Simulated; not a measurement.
# B2Y2Au2, PBE: a self-consistent calculation at fixed positions

Program: an electronic-structure code (development build), plane waves with its own PAW datasets. The cell is disordered. It was generated, and needn't be a real material.

## Input

Lengths are in Å, energies in eV and positions fractional. Keys for the starting density, mixing and convergence are left out.

```yaml
crystal:
  lattice:
    - [3.838253, 0.113334, 0.378329]
    - [-0.582975, 4.552798, 0.135491]
    - [-0.282645, -0.220941, 5.838462]
  atoms:
    - { symbol: B, position: [0.756084, 0.525907, 0.52868] }
    - { symbol: B, position: [0.825562, 0.177722, 0.3774] }
    - { symbol: "Y", position: [0.435714, 0.753959, 0.249569] }
    - { symbol: "Y", position: [0.224517, 0.728507, 0.758156] }
    - { symbol: Au, position: [0.768201, 0.171334, 0.76467] }
    - { symbol: Au, position: [0.247991, 0.234615, 0.028564] }
kpoints:
  mp_grid: { grid: [5, 4, 3], shift: [0.0, 0.5, 0.5] }
magnetization:
  spin_polarized: false
scf:
  occupations: { method: fermi_dirac }
  lower_state_search: "off"
hamiltonian:
  pseudopotentials: { kind: paw }
  xc: pbe
basis:
  ecutwfc: 420
```

## Result

- Free energy: -34304.6847 eV per cell, -5717.4474 eV per atom (its zero depends on the PAW datasets)
- Energy extrapolated to zero smearing: -34304.6250 eV per cell
- Valence electrons: 66
- k-points at the start of the run: 30
- Spin: not polarised

Electrons near each atom are the smooth valence density's integral over a sphere (radii in Å: B 1.15, Y 1.40, Au 1.40). The spheres may overlap, only waves up to 11 Å⁻¹ are summed, and the values aren't ionic charges.

| Atom | Electrons |
|---|---|
| B 1 | 2.90 |
| B 2 | 2.56 |
| Y 3 | 9.14 |
| Y 4 | 9.22 |
| Au 5 | 18.33 |
| Au 6 | 18.26 |

Long-wave Fourier components of the smooth valence density, as its integral over the cell times exp(-iG·r), in electrons:

| h k l | d, Å | Re | Im |
|---|---|---|---|
| 0 0 1 | 5.843 | 14.0 | 12.2 |
| 0 1 0 | 4.572 | 6.62 | -14.9 |
| 1 0 0 | 3.837 | -2.49 | -5.75 |
| 0 1 1 | 3.605 | 11.3 | -8.90 |
| 0 1 -1 | 3.596 | -5.14 | -17.4 |
| 1 0 1 | 3.281 | -10.8 | -6.94 |
| 1 0 -1 | 3.138 | 9.98 | -20.5 |
| 1 -1 0 | 3.086 | -6.09 | 10.4 |
| 0 0 2 | 2.921 | -9.41 | -0.57 |
| 1 1 0 | 2.811 | 6.61 | -1.38 |
| 1 -1 1 | 2.772 | 8.78 | -12.8 |
| 1 -1 -1 | 2.687 | 10.5 | 12.7 |
| 1 1 1 | 2.571 | -18.0 | 13.1 |
| 1 1 -1 | 2.497 | -0.20 | -12.1 |

This state isn't known to be the ground state.
